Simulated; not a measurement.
# Li3SmBi2, PBE: a self-consistent calculation at fixed positions

Program: an electronic-structure code (development build), plane waves with its own PAW datasets. The cell is a slab in vacuum. It was generated, and needn't be a real material.

## Input

Lengths are in Å, energies in eV and positions fractional. Keys for the starting density, mixing and convergence are left out.

```yaml
crystal:
  lattice:
    - [4.716435, 0.0, 0.0]
    - [1.971043, -8.391101, 0.0]
    - [0.0, 0.0, 12.163518]
  atoms:
    - { symbol: Li, position: [0.597253, 0.53648, 0.231824] }
    - { symbol: Li, position: [0.988572, 0.831007, 0.237485] }
    - { symbol: Li, position: [0.137118, 0.553018, 0.092022] }
    - { symbol: Sm, position: [0.325958, 0.188252, 0.24352] }
    - { symbol: Bi, position: [0.472254, 0.843007, 0.118306] }
    - { symbol: Bi, position: [0.752988, 0.295576, 0.055293] }
kpoints:
  mp_grid: { grid: [4, 2, 1], shift: [0.0, 0.5, 0.0] }
magnetization:
  spin_polarized: false
scf:
  occupations: { method: fermi_dirac }
  lower_state_search: "off"
hamiltonian:
  pseudopotentials: { kind: paw }
  xc: pbe
basis:
  ecutwfc: 420
```

## Result

- Free energy: -33646.8131 eV per cell, -5607.8022 eV per atom (its zero depends on the PAW datasets)
- Energy extrapolated to zero smearing: -33646.3359 eV per cell
- Valence electrons: 55
- k-points at the start of the run: 4
- Spin: not polarised

Electrons near each atom are the smooth valence density's integral over a sphere (radii in Å: Li 1.40, Sm 1.40, Bi 1.40). The spheres may overlap, only waves up to 11 Å⁻¹ are summed, and the values aren't ionic charges.

| Atom | Electrons |
|---|---|
| Li 1 | 2.51 |
| Li 2 | 2.56 |
| Li 3 | 2.41 |
| Sm 4 | 13.63 |
| Bi 5 | 12.87 |
| Bi 6 | 12.80 |

Long-wave Fourier components of the smooth valence density, as its integral over the cell times exp(-iG·r), in electrons:

| h k l | d, Å | Re | Im |
|---|---|---|---|
| 0 0 1 | 12.164 | 27.9 | -37.0 |
| 0 1 0 | 8.391 | 5.32 | -11.1 |
| 0 1 1 | 6.907 | -6.34 | -9.74 |
| 0 1 -1 | 6.907 | 6.12 | 2.78 |
| 0 0 2 | 6.082 | -6.59 | -25.4 |
| 0 1 2 | 4.924 | -3.79 | -0.96 |
| 0 1 -2 | 4.924 | -8.94 | 3.62 |
| 1 0 0 | 4.591 | -14.5 | -1.40 |
| 1 1 0 | 4.483 | -3.80 | -10.1 |
| 1 0 1 | 4.296 | -13.8 | 18.3 |
| 1 0 -1 | 4.296 | 0.45 | -4.16 |
| 1 1 1 | 4.206 | 0.18 | 0.16 |
| 1 1 -1 | 4.206 | 10.8 | -17.0 |
| 0 2 0 | 4.196 | -18.6 | 7.38 |

This state isn't known to be the ground state.
